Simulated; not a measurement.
# Zr8O15, r2SCAN: a self-consistent calculation at fixed positions

Program: an electronic-structure code (development build), plane waves with its own PAW datasets. The cell is a crystal's, with a point defect. It was generated, and needn't be a real material.

## Input

Lengths are in Å, energies in eV and positions fractional. Keys for the starting density, mixing and convergence are left out.

```yaml
crystal:
  lattice:
    - [0.0, 5.05641444, 5.05641444]
    - [5.05641444, 0.0, 5.05641444]
    - [5.05641444, 5.05641444, 0.0]
  atoms:
    - { symbol: Zr, position: [0.0, 0.0, 0.0], spin: 0.25 }
    - { symbol: Zr, position: [0.0, 0.0, 0.5], spin: 0.25 }
    - { symbol: Zr, position: [0.0, 0.5, 0.0], spin: 0.25 }
    - { symbol: Zr, position: [0.0, 0.5, 0.5] }
    - { symbol: Zr, position: [0.5, 0.0, 0.0], spin: 0.25 }
    - { symbol: Zr, position: [0.5, 0.0, 0.5] }
    - { symbol: Zr, position: [0.5, 0.5, 0.0] }
    - { symbol: Zr, position: [0.5, 0.5, 0.5] }
    - { symbol: O, position: [0.125, 0.125, 0.125] }
    - { symbol: O, position: [0.125, 0.125, 0.625] }
    - { symbol: O, position: [0.125, 0.625, 0.125] }
    - { symbol: O, position: [0.125, 0.625, 0.625] }
    - { symbol: O, position: [0.625, 0.125, 0.125] }
    - { symbol: O, position: [0.625, 0.125, 0.625] }
    - { symbol: O, position: [0.625, 0.625, 0.125] }
    - { symbol: O, position: [0.625, 0.625, 0.625] }
    - { symbol: O, position: [0.375, 0.375, 0.375] }
    - { symbol: O, position: [0.375, 0.375, 0.875] }
    - { symbol: O, position: [0.375, 0.875, 0.375] }
    - { symbol: O, position: [0.375, 0.875, 0.875] }
    - { symbol: O, position: [0.875, 0.375, 0.375] }
    - { symbol: O, position: [0.875, 0.375, 0.875] }
    - { symbol: O, position: [0.875, 0.875, 0.375] }
kpoints:
  mp_grid: { grid: [3, 3, 3], shift: [0.0, 0.0, 0.0] }
magnetization:
  spin_polarized: true
scf:
  occupations: { method: fermi_dirac, width: 0.0977 }
hamiltonian:
  pseudopotentials: { kind: paw }
  xc: r2scan
basis:
  ecutwfc: 500
total_charge: 1
```

## Result

- Free energy: -42146.6682 eV per cell, -1832.4638 eV per atom (its zero depends on the PAW datasets)
- Energy extrapolated to zero smearing: -42146.6674 eV per cell
- Valence electrons: 185
- k-points at the start of the run: 4
- Spin: collinear
- Total spin moment of the cell: about 1.0 μB

Electrons near each atom are the smooth valence density's integral over a sphere (radii in Å: Zr 1.40, O 0.95). The spheres may overlap, only waves up to 11 Å⁻¹ are summed, and the values aren't ionic charges. The spin moments are the program's own, from other spheres that don't overlap.

| Atom | Electrons | Spin moment, μB |
|---|---|---|
| Zr 1 | 10.08 | 0.04 |
| Zr 2 | 10.08 | 0.04 |
| Zr 3 | 10.08 | 0.04 |
| Zr 4 | 10.14 | 0.00 |
| Zr 5 | 10.08 | 0.04 |
| Zr 6 | 10.14 | 0.00 |
| Zr 7 | 10.14 | 0.00 |
| Zr 8 | 10.14 | 0.00 |
| O 9 | 5.81 | 0.06 |
| O 10 | 5.83 | 0.02 |
| O 11 | 5.83 | 0.02 |
| O 12 | 5.83 | 0.02 |
| O 13 | 5.83 | 0.02 |
| O 14 | 5.83 | 0.02 |
| O 15 | 5.83 | 0.02 |
| O 16 | 5.84 | 0.00 |
| O 17 | 5.84 | 0.01 |
| O 18 | 5.84 | 0.00 |
| O 19 | 5.84 | 0.00 |
| O 20 | 5.84 | 0.00 |
| O 21 | 5.84 | 0.00 |
| O 22 | 5.84 | 0.00 |
| O 23 | 5.84 | 0.00 |

Long-wave Fourier components of the smooth valence density, as its integral over the cell times exp(-iG·r), in electrons:

| h k l | d, Å | Re | Im |
|---|---|---|---|
| 0 0 1 | 5.839 | -4.02 | -3.98 |
| 0 1 0 | 5.839 | -4.02 | -3.98 |
| 1 0 0 | 5.839 | -4.02 | -3.98 |
| 1 1 1 | 5.839 | 4.02 | -3.98 |
| 0 1 1 | 5.056 | 0.00 | -5.57 |
| 1 0 1 | 5.056 | 0.00 | -5.57 |
| 1 1 0 | 5.056 | 0.00 | -5.57 |
| 0 1 -1 | 3.575 | -4.99 | 0.00 |
| 1 0 -1 | 3.575 | -4.99 | 0.00 |
| 1 1 2 | 3.575 | 4.99 | 0.00 |
| 1 2 1 | 3.575 | 4.99 | 0.00 |
| 1 -1 0 | 3.575 | -4.99 | 0.00 |
| 2 1 1 | 3.575 | 4.99 | 0.00 |
| 0 1 2 | 3.049 | 3.27 | -3.23 |

This state isn't known to be the ground state.
